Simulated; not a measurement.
# K2Pt2S2, PBE: a self-consistent calculation at fixed positions

Program: an electronic-structure code (development build), plane waves with its own PAW datasets. The cell is a known structure type with other elements put in, then strained and with its atoms displaced. It was generated, and needn't be a real material.

## Input

Lengths are in Å, energies in eV and positions fractional. Keys for the starting density, mixing and convergence are left out.

```yaml
crystal:
  lattice:
    - [2.948506, 3.652631, 0.031634]
    - [3.121482, -3.791541, 0.024828]
    - [-0.058396, -0.005653, -6.143446]
  atoms:
    - { symbol: K, position: [0.374042, 0.625251, 0.743927] }
    - { symbol: K, position: [0.626687, 0.357589, 0.245881] }
    - { symbol: Pt, position: [0.004995, 0.978055, 0.001539] }
    - { symbol: Pt, position: [0.997472, 0.993886, 0.505285] }
    - { symbol: S, position: [0.780005, 0.222189, 0.754734] }
    - { symbol: S, position: [0.189927, 0.788459, 0.255044] }
kpoints:
  mp_grid: { grid: [4, 4, 3], shift: [0.0, 0.0, 0.0] }
magnetization:
  spin_polarized: false
scf:
  occupations: { method: fermi_dirac }
  lower_state_search: "off"
hamiltonian:
  pseudopotentials: { kind: paw }
  xc: pbe
basis:
  ecutwfc: 420
```

## Result

- Free energy: -29928.6715 eV per cell, -4988.1119 eV per atom (its zero depends on the PAW datasets)
- Energy extrapolated to zero smearing: -29928.6151 eV per cell
- Valence electrons: 66
- k-points at the start of the run: 26
- Spin: not polarised

Electrons near each atom are the smooth valence density's integral over a sphere (radii in Å: K 1.40, Pt 1.40, S 1.32). The spheres may overlap, only waves up to 11 Å⁻¹ are summed, and the values aren't ionic charges.

| Atom | Electrons |
|---|---|
| K 1 | 7.91 |
| K 2 | 7.90 |
| Pt 3 | 17.20 |
| Pt 4 | 17.18 |
| S 5 | 5.54 |
| S 6 | 5.93 |

Long-wave Fourier components of the smooth valence density, as its integral over the cell times exp(-iG·r), in electrons:

| h k l | d, Å | Re | Im |
|---|---|---|---|
| 0 0 1 | 6.143 | -0.10 | 0.40 |
| 0 1 0 | 4.810 | 21.8 | 2.01 |
| 1 0 0 | 4.598 | 21.6 | 0.04 |
| 0 1 -1 | 3.812 | 1.94 | 1.22 |
| 0 1 1 | 3.763 | -2.07 | 0.35 |
| 1 -1 0 | 3.719 | 18.5 | -3.23 |
| 1 0 -1 | 3.709 | -1.78 | 0.24 |
| 1 0 1 | 3.653 | 1.88 | -0.48 |
| 1 -1 -1 | 3.185 | 12.9 | -2.41 |
| 1 -1 1 | 3.178 | -13.3 | -1.48 |
| 0 0 2 | 3.071 | 6.43 | -1.29 |
| 1 1 0 | 3.032 | 37.0 | 2.59 |
| 1 1 -1 | 2.740 | -0.86 | 0.27 |
| 1 1 1 | 2.699 | 0.64 | 0.74 |

This state isn't known to be the ground state.
